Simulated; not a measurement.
# O3CrCe, PBE +U: a self-consistent calculation at fixed positions

Program: an electronic-structure code (development build), plane waves with its own PAW datasets. The cell is strained, with displaced atoms. It was generated, and needn't be a real material.

## Input

Lengths are in Å, energies in eV and positions fractional. Keys for the starting density, mixing and convergence are left out.

```yaml
crystal:
  lattice:
    - [3.960749, -0.035669, -0.077416]
    - [-0.035669, 3.823213, -0.037856]
    - [-0.077416, -0.037856, 4.004541]
  atoms:
    - { symbol: O, position: [0.510612, 0.482208, 0.993952] }
    - { symbol: O, position: [0.979183, 0.459195, 0.504182] }
    - { symbol: O, position: [0.503415, 0.043814, 0.480008] }
    - { symbol: Cr, position: [0.491826, 0.511438, 0.457204] }
    - { symbol: Ce, position: [0.980754, 0.029493, 0.020762] }
kpoints:
  mp_grid: { grid: [5, 5, 5], shift: [0.0, 0.0, 0.5] }
magnetization:
  spin_polarized: true
scf:
  occupations: { method: cold, width: 0.1566 }
hamiltonian:
  pseudopotentials: { kind: paw }
  xc: pbe
  hubbard:
    projectors: all-electron-ortho-atomic
    sites:
      - { species: Ce, l: f, u_eff: 4.03 }
      - { species: Cr, l: d, u_eff: 6.46 }
basis:
  ecutwfc: 420
```

## Result

- Free energy: -11656.3422 eV per cell, -2331.2684 eV per atom (its zero depends on the PAW datasets)
- Energy extrapolated to zero smearing: -11656.3422 eV per cell
- Valence electrons: 44
- k-points at the start of the run: 63
- Spin: collinear
- Total spin moment of the cell: about 4.0 μB

Electrons near each atom are the smooth valence density's integral over a sphere (radii in Å: O 0.95, Cr 1.40, Ce 1.40). The spheres may overlap, only waves up to 11 Å⁻¹ are summed, and the values aren't ionic charges. The spin moments are the program's own, from other spheres that don't overlap.

| Atom | Electrons | Spin moment, μB |
|---|---|---|
| O 1 | 5.74 | -0.02 |
| O 2 | 5.73 | -0.03 |
| O 3 | 5.79 | -0.01 |
| Cr 4 | 14.43 | 2.27 |
| Ce 5 | 9.18 | 0.97 |

Long-wave Fourier components of the smooth valence density, as the integral over the cell of the density times exp(-iG·r), in electrons:

| h k l | d, Å | Re | Im |
|---|---|---|---|
| 0 0 1 | 4.002 | -8.93 | -4.07 |
| 1 0 0 | 3.958 | -9.37 | 1.39 |
| 0 1 0 | 3.822 | -9.35 | -3.71 |
| 1 0 -1 | 2.871 | 8.50 | -1.76 |
| 0 1 -1 | 2.792 | 8.19 | -0.60 |
| 1 -1 0 | 2.776 | 8.32 | 0.99 |
| 1 0 1 | 2.760 | 7.96 | 2.87 |
| 0 1 1 | 2.737 | 7.91 | 1.46 |
| 1 1 0 | 2.724 | 8.74 | -0.61 |
| 1 1 -1 | 2.296 | 5.55 | 2.35 |
| 1 -1 -1 | 2.295 | 5.56 | 1.53 |
| 1 -1 1 | 2.267 | 5.88 | -2.18 |
| 1 1 1 | 2.210 | 5.27 | -1.34 |
| 0 0 2 | 2.001 | 16.2 | 3.82 |

This state isn't known to be the ground state. An open f shell has many self-consistent states, and a run often ends in a higher one.
